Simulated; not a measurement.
# ThGa, r2SCAN: a self-consistent calculation at fixed positions

Program: an electronic-structure code (development build), plane waves with its own PAW datasets. The cell is a known structure type with other elements put in, then strained and with its atoms displaced. It was generated, and needn't be a real material.

## Input

Lengths are in Å, energies in eV and positions fractional. Keys for the starting density, mixing and convergence are left out.

```yaml
crystal:
  lattice:
    - [-0.002935, 3.05918, 3.057804]
    - [3.055647, -0.003887, 3.058756]
    - [3.052565, 3.05705, -0.000805]
  atoms:
    - { symbol: Th, position: [0.50706, 0.462298, 0.603981] }
    - { symbol: Ga, position: [0.003942, 0.034415, 0.985286] }
kpoints:
  mp_grid: { grid: [5, 5, 5], shift: [0.0, 0.0, 0.0] }
magnetization:
  spin_polarized: false
scf:
  occupations: { method: fermi_dirac }
  lower_state_search: "off"
hamiltonian:
  pseudopotentials: { kind: paw }
  xc: r2scan
basis:
  ecutwfc: 500
```

## Result

- Free energy: -17035.0207 eV per cell, -8517.5104 eV per atom (its zero depends on the PAW datasets)
- Energy extrapolated to zero smearing: -17034.9856 eV per cell
- Valence electrons: 25
- k-points at the start of the run: 63
- Spin: not polarised

Electrons near each atom are the smooth valence density's integral over a sphere (radii in Å: Th 1.40, Ga 1.40). The spheres may overlap, only waves up to 11 Å⁻¹ are summed, and the values aren't ionic charges.

| Atom | Electrons |
|---|---|
| Th 1 | 8.47 |
| Ga 2 | 12.24 |

Long-wave Fourier components of the smooth valence density, as its integral over the cell times exp(-iG·r), in electrons:

| h k l | d, Å | Re | Im |
|---|---|---|---|
| 0 1 0 | 3.534 | 4.84 | -3.35 |
| 1 0 0 | 3.533 | 4.93 | -0.02 |
| 0 0 1 | 3.530 | 5.95 | 4.02 |
| 1 1 1 | 3.528 | 5.35 | 0.78 |
| 1 0 1 | 3.060 | 12.1 | -1.75 |
| 1 1 0 | 3.059 | 12.7 | -1.51 |
| 0 1 1 | 3.056 | 12.6 | -2.65 |
| 1 -1 0 | 2.164 | 8.61 | 0.96 |
| 0 1 -1 | 2.164 | 7.88 | -1.04 |
| 2 1 1 | 2.163 | 8.49 | -1.99 |
| 1 2 1 | 2.162 | 8.28 | -2.93 |
| 1 0 -1 | 2.162 | 8.47 | 0.03 |
| 1 1 2 | 2.160 | 7.92 | -1.76 |
| 1 -1 1 | 1.846 | 5.79 | 2.33 |

This state isn't known to be the ground state.
